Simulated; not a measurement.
# Tb3Ge3Pt3, a composed functional +U: a self-consistent calculation at fixed positions

Program: an electronic-structure code (development build), plane waves with its own PAW datasets. The cell is a known structure type with other elements put in, at an estimated volume. It was generated, and needn't be a real material.

## Input

Lengths are in Å, energies in eV and positions fractional. Keys for the starting density, mixing and convergence are left out.

```yaml
crystal:
  lattice:
    - [7.408027, 0.0, 0.0]
    - [-3.704013, 6.415544, 0.0]
    - [0.0, 0.0, 4.063318]
  symmetry: { detect: false, time_reversal: true }
  atoms:
    - { symbol: Tb, position: [0.5862, 0.0, 0.0] }
    - { symbol: Tb, position: [0.4138, 0.4138, 0.0] }
    - { symbol: Tb, position: [0.0, 0.5862, 0.0] }
    - { symbol: Ge, position: [0.2391, 0.0, 0.5] }
    - { symbol: Ge, position: [0.7609, 0.7609, 0.5] }
    - { symbol: Ge, position: [0.0, 0.2391, 0.5] }
    - { symbol: Pt, position: [0.0, 0.0, 0.0] }
    - { symbol: Pt, position: [0.6667, 0.3333, 0.5] }
    - { symbol: Pt, position: [0.3333, 0.6667, 0.5] }
kpoints:
  mp_grid: { grid: [3, 3, 5], shift: [0.0, 0.0, 0.0] }
magnetization:
  spin_polarized: false
scf:
  occupations: { method: fermi_dirac }
hamiltonian:
  pseudopotentials: { kind: paw }
  xc: { exchange: r2scan, correlation: pbesol }
  hubbard:
    projectors: all-electron-ortho-atomic
    sites: [{ species: Tb, l: f, u_eff: 6.56 }]
basis:
  ecutwfc: 500
```

## Result

- Free energy: -80471.1982 eV per cell, -8941.2442 eV per atom (its zero depends on the PAW datasets)
- Energy extrapolated to zero smearing: -80471.1432 eV per cell
- Valence electrons: 153
- k-points at the start of the run: 23
- Spin: not polarised

Electrons near each atom are the smooth valence density's integral over a sphere (radii in Å: Tb 1.40, Ge 1.40, Pt 1.40). The spheres may overlap, only waves up to 11 Å⁻¹ are summed, and the values aren't ionic charges.

| Atom | Electrons |
|---|---|
| Tb 1 | 16.61 |
| Tb 2 | 16.61 |
| Tb 3 | 16.61 |
| Ge 4 | 12.88 |
| Ge 5 | 12.88 |
| Ge 6 | 12.87 |
| Pt 7 | 17.08 |
| Pt 8 | 17.00 |
| Pt 9 | 17.00 |

Eigenvalues of the Hubbard occupation matrices (for one spin):

- Tb 1 4f: 0.01 0.01 0.01 1.00 1.00 1.00 1.00
- Tb 2 4f: 0.01 0.01 0.01 1.00 1.00 1.00 1.00
- Tb 3 4f: 0.01 0.01 0.01 1.00 1.00 1.00 1.00

Long-wave Fourier components of the smooth valence density, as the integral over the cell of the density times exp(-iG·r), in electrons:

| h k l | d, Å | Re | Im |
|---|---|---|---|
| 0 1 0 | 6.415 | 2.57 | 0.00 |
| 1 0 0 | 6.415 | 2.57 | 0.00 |
| 1 -1 0 | 6.415 | 2.56 | 0.00 |
| 0 0 1 | 4.063 | -5.59 | 0.00 |
| 1 1 0 | 3.704 | 13.0 | 5.33 |
| 1 -2 0 | 3.704 | 13.0 | 5.33 |
| 2 -1 0 | 3.704 | 13.0 | -5.33 |
| 0 1 1 | 3.433 | 3.69 | 0.00 |
| 0 1 -1 | 3.433 | 3.69 | 0.00 |
| 1 0 1 | 3.433 | 3.69 | 0.00 |
| 1 0 -1 | 3.433 | 3.69 | 0.00 |
| 1 -1 1 | 3.433 | 3.70 | 0.00 |
| 1 -1 -1 | 3.433 | 3.70 | 0.00 |
| 0 2 0 | 3.208 | 13.3 | 0.00 |

This state isn't known to be the ground state. Spin polarisation was switched off, and a magnetic state may lie much lower.
